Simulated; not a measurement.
# Bi2B, PBEsol: a self-consistent calculation at fixed positions

Program: an electronic-structure code (development build), plane waves with its own PAW datasets. The cell is a known structure type with other elements put in, at an estimated volume. It was generated, and needn't be a real material.

## Input

Lengths are in Å, energies in eV and positions fractional. Keys for the starting density, mixing and convergence are left out.

```yaml
crystal:
  lattice:
    - [0.0, 3.4096, 3.4096]
    - [3.4096, 0.0, 3.4096]
    - [3.4096, 3.4096, 0.0]
  atoms:
    - { symbol: Bi, position: [0.25, 0.25, 0.25] }
    - { symbol: Bi, position: [0.75, 0.75, 0.75] }
    - { symbol: B, position: [0.0, 0.0, 0.0] }
kpoints:
  mp_grid: { grid: [5, 5, 5], shift: [0.0, 0.0, 0.0] }
magnetization:
  spin_polarized: false
scf:
  occupations: { method: fermi_dirac, width: 0.0153 }
  lower_state_search: "off"
hamiltonian:
  pseudopotentials: { kind: paw }
  xc: pbesol
basis:
  ecutwfc: 420
```

## Result

- Free energy: -24633.4819 eV per cell, -8211.1606 eV per atom (its zero depends on the PAW datasets)
- Energy extrapolated to zero smearing: -24633.4799 eV per cell
- Valence electrons: 33
- k-points at the start of the run: 10
- Spin: not polarised

Electrons near each atom are the smooth valence density's integral over a sphere (radii in Å: Bi 1.40, B 1.15). The spheres may overlap, only waves up to 11 Å⁻¹ are summed, and the values aren't ionic charges.

| Atom | Electrons |
|---|---|
| Bi 1 | 12.72 |
| Bi 2 | 12.72 |
| B 3 | 2.16 |

Long-wave Fourier components of the smooth valence density, as its integral over the cell times exp(-iG·r), in electrons:

| h k l | d, Å | Re | Im |
|---|---|---|---|
| 0 0 1 | 3.937 | 1.86 | 0.00 |
| 0 1 0 | 3.937 | 1.86 | 0.00 |
| 1 0 0 | 3.937 | 1.86 | 0.00 |
| 1 1 1 | 3.937 | 1.86 | 0.00 |
| 0 1 1 | 3.410 | -16.3 | 0.00 |
| 1 0 1 | 3.410 | -16.3 | 0.00 |
| 1 1 0 | 3.410 | -16.3 | 0.00 |
| 0 1 -1 | 2.411 | 12.7 | 0.00 |
| 1 0 -1 | 2.411 | 12.7 | 0.00 |
| 1 1 2 | 2.411 | 12.7 | 0.00 |
| 1 2 1 | 2.411 | 12.7 | 0.00 |
| 1 -1 0 | 2.411 | 12.7 | 0.00 |
| 2 1 1 | 2.411 | 12.7 | 0.00 |
| 0 1 2 | 2.056 | 0.36 | 0.00 |

This state isn't known to be the ground state.
